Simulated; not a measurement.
# Li4Cl4O8, r2SCAN: a self-consistent calculation at fixed positions

Program: an electronic-structure code (development build), plane waves with its own PAW datasets. The cell matches entry 2014617 of the Crystallography Open Database, at 1.030 times its volume per atom.

## Input

Lengths are in Å, energies in eV and positions fractional. Keys for the starting density, mixing and convergence are left out.

```yaml
crystal:
  lattice:
    - [4.76945202, 0.0, 0.0]
    - [0.0, 4.76945202, 0.0]
    - [0.0, 0.0, 10.40082522]
  atoms:
    - { symbol: Li, position: [0.25, 0.75, 0.25] }
    - { symbol: Li, position: [0.75, 0.25, 0.75] }
    - { symbol: Li, position: [0.75, 0.25, 0.25] }
    - { symbol: Li, position: [0.25, 0.75, 0.75] }
    - { symbol: Cl, position: [0.75, 0.75, 0.0696] }
    - { symbol: Cl, position: [0.75, 0.75, 0.5696] }
    - { symbol: Cl, position: [0.25, 0.25, 0.4304] }
    - { symbol: Cl, position: [0.25, 0.25, 0.9304] }
    - { symbol: O, position: [0.5565, 0.5565, 0.1575] }
    - { symbol: O, position: [0.9435, 0.5565, 0.6575] }
    - { symbol: O, position: [0.9435, 0.9435, 0.1575] }
    - { symbol: O, position: [0.5565, 0.9435, 0.6575] }
    - { symbol: O, position: [0.0565, 0.4435, 0.3425] }
    - { symbol: O, position: [0.4435, 0.4435, 0.8425] }
    - { symbol: O, position: [0.4435, 0.0565, 0.3425] }
    - { symbol: O, position: [0.0565, 0.0565, 0.8425] }
kpoints:
  mp_grid: { grid: [4, 4, 2], shift: [0.5, 0.5, 0.0] }
magnetization:
  spin_polarized: false
scf:
  occupations: { method: fermi_dirac }
  lower_state_search: "off"
hamiltonian:
  pseudopotentials: { kind: paw }
  xc: r2scan
basis:
  ecutwfc: 500
```

## Result

- Free energy: -9695.1288 eV per cell, -605.9456 eV per atom (its zero depends on the PAW datasets)
- Energy extrapolated to zero smearing: -9695.1288 eV per cell
- Valence electrons: 88
- k-points at the start of the run: 6
- Spin: not polarised

Electrons near each atom are the smooth valence density's integral over a sphere (radii in Å: Li 1.40, Cl 1.28, O 0.95). The spheres may overlap, only waves up to 11 Å⁻¹ are summed, and the values aren't ionic charges.

| Atom | Electrons |
|---|---|
| Li 1 | 3.47 |
| Li 2 | 3.47 |
| Li 3 | 3.47 |
| Li 4 | 3.47 |
| Cl 5 | 7.21 |
| Cl 6 | 7.21 |
| Cl 7 | 7.21 |
| Cl 8 | 7.21 |
| O 9 | 5.78 |
| O 10 | 5.78 |
| O 11 | 5.78 |
| O 12 | 5.78 |
| O 13 | 5.78 |
| O 14 | 5.78 |
| O 15 | 5.78 |
| O 16 | 5.78 |

Long-wave Fourier components of the smooth valence density, as its integral over the cell times exp(-iG·r), in electrons:

| h k l | d, Å | Re | Im |
|---|---|---|---|
| 0 0 2 | 5.200 | -13.2 | 0.00 |
| 0 1 2 | 3.515 | 24.2 | 0.00 |
| 0 1 -2 | 3.515 | -24.2 | 0.00 |
| 1 0 2 | 3.515 | 24.2 | 0.00 |
| 1 0 -2 | 3.515 | -24.2 | 0.00 |
| 1 1 0 | 3.373 | -11.5 | 0.00 |
| 1 -1 0 | 3.373 | 11.5 | 0.00 |
| 1 1 1 | 3.208 | 17.6 | 0.00 |
| 1 1 -1 | 3.208 | 17.6 | 0.00 |
| 1 -1 1 | 3.208 | 17.6 | 0.00 |
| 1 -1 -1 | 3.208 | 17.6 | 0.00 |
| 1 1 2 | 2.830 | -13.5 | 0.00 |
| 1 1 -2 | 2.830 | -13.5 | 0.00 |
| 1 -1 2 | 2.830 | 13.5 | 0.00 |

This state isn't known to be the ground state.
